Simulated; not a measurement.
# GaTiCo2, r2SCAN: a self-consistent calculation at fixed positions

Program: an electronic-structure code (development build), plane waves with its own PAW datasets. The cell is strained, with displaced atoms. It was generated, and needn't be a real material.

## Input

Lengths are in Å, energies in eV and positions fractional. Keys for the starting density, mixing and convergence are left out.

```yaml
crystal:
  lattice:
    - [0.05538, 2.939019, 2.949344]
    - [2.945379, 0.023812, 2.980912]
    - [2.950615, 2.975824, 0.018575]
  atoms:
    - { symbol: Ga, position: [0.013009, 0.995826, 0.991811] }
    - { symbol: Ti, position: [0.491677, 0.526214, 0.496589] }
    - { symbol: Co, position: [0.23381, 0.261007, 0.278091] }
    - { symbol: Co, position: [0.725245, 0.736637, 0.788331] }
kpoints:
  mp_grid: { grid: [5, 5, 5], shift: [0.5, 0.0, 0.0] }
magnetization:
  spin_polarized: false
scf:
  occupations: { method: fermi_dirac }
  lower_state_search: "off"
hamiltonian:
  pseudopotentials: { kind: paw }
  xc: r2scan
basis:
  ecutwfc: 500
```

## Result

- Free energy: -16559.2024 eV per cell, -4139.8006 eV per atom (its zero depends on the PAW datasets)
- Energy extrapolated to zero smearing: -16559.1386 eV per cell
- Valence electrons: 59
- k-points at the start of the run: 63
- Spin: not polarised

Electrons near each atom are the smooth valence density's integral over a sphere (radii in Å: Ga 1.40, Ti 1.40, Co 1.39). The spheres may overlap, only waves up to 11 Å⁻¹ are summed, and the values aren't ionic charges.

| Atom | Electrons |
|---|---|
| Ga 1 | 12.54 |
| Ti 2 | 11.20 |
| Co 3 | 16.96 |
| Co 4 | 16.96 |

Long-wave Fourier components of the smooth valence density, as the integral over the cell of the density times exp(-iG·r), in electrons:

| h k l | d, Å | Re | Im |
|---|---|---|---|
| 1 1 1 | 3.433 | 3.69 | 0.55 |
| 0 0 1 | 3.404 | 2.57 | 0.14 |
| 0 1 0 | 3.396 | -0.23 | 1.56 |
| 1 0 0 | 3.348 | 1.00 | -1.29 |
| 1 1 0 | 2.955 | -8.57 | -4.74 |
| 1 0 1 | 2.945 | -8.82 | 2.28 |
| 0 1 1 | 2.920 | -8.43 | 4.69 |
| 1 1 2 | 2.095 | 31.3 | -5.53 |
| 1 2 1 | 2.095 | 31.7 | -2.40 |
| 0 1 -1 | 2.091 | 31.4 | 3.12 |
| 2 1 1 | 2.081 | 31.7 | 0.30 |
| 1 0 -1 | 2.059 | 30.4 | 5.69 |
| 1 -1 0 | 2.052 | 31.2 | 2.66 |
| 2 2 1 | 1.789 | -0.68 | 0.27 |

This state isn't known to be the ground state. Spin polarisation was switched off, and a magnetic state may lie much lower.
